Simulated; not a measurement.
# I3Ta, r2SCAN: a self-consistent calculation at fixed positions

Program: an electronic-structure code (development build), plane waves with its own PAW datasets. The cell is a known structure type with other elements put in, at an estimated volume. It was generated, and needn't be a real material.

## Input

Lengths are in Å, energies in eV and positions fractional. Keys for the starting density, mixing and convergence are left out.

```yaml
crystal:
  lattice:
    - [5.395021, 0.0, 0.0]
    - [0.0, 5.395021, 0.0]
    - [0.0, 0.0, 5.395021]
  atoms:
    - { symbol: I, position: [0.0, 0.5, 0.5] }
    - { symbol: I, position: [0.5, 0.0, 0.5] }
    - { symbol: I, position: [0.5, 0.5, 0.0] }
    - { symbol: Ta, position: [0.0, 0.0, 0.0] }
kpoints:
  mp_grid: { grid: [4, 4, 4], shift: [0.0, 0.0, 0.0] }
magnetization:
  spin_polarized: false
scf:
  occupations: { method: fermi_dirac }
  lower_state_search: "off"
hamiltonian:
  pseudopotentials: { kind: paw }
  xc: r2scan
basis:
  ecutwfc: 500
```

## Result

- Free energy: -32522.0100 eV per cell, -8130.5025 eV per atom (its zero depends on the PAW datasets)
- Energy extrapolated to zero smearing: -32521.8592 eV per cell
- Valence electrons: 64
- k-points at the start of the run: 10
- Spin: not polarised

Electrons near each atom are the smooth valence density's integral over a sphere (radii in Å: I 1.40, Ta 1.40). The spheres may overlap, only waves up to 11 Å⁻¹ are summed, and the values aren't ionic charges.

| Atom | Electrons |
|---|---|
| I 1 | 14.96 |
| I 2 | 14.96 |
| I 3 | 14.96 |
| Ta 4 | 10.43 |

Long-wave Fourier components of the smooth valence density, as its integral over the cell times exp(-iG·r), in electrons:

| h k l | d, Å | Re | Im |
|---|---|---|---|
| 0 0 1 | 5.395 | -4.38 | 0.00 |
| 0 1 0 | 5.395 | -4.38 | 0.00 |
| 1 0 0 | 5.395 | -4.38 | 0.00 |
| 0 1 1 | 3.815 | -4.02 | 0.00 |
| 0 1 -1 | 3.815 | -4.02 | 0.00 |
| 1 0 1 | 3.815 | -4.02 | 0.00 |
| 1 0 -1 | 3.815 | -4.02 | 0.00 |
| 1 1 0 | 3.815 | -4.02 | 0.00 |
| 1 -1 0 | 3.815 | -4.02 | 0.00 |
| 1 1 1 | 3.115 | 37.8 | 0.00 |
| 1 1 -1 | 3.115 | 37.8 | 0.00 |
| 1 -1 1 | 3.115 | 37.8 | 0.00 |
| 1 -1 -1 | 3.115 | 37.8 | 0.00 |
| 0 0 2 | 2.697 | 33.1 | 0.00 |

This state isn't known to be the ground state.
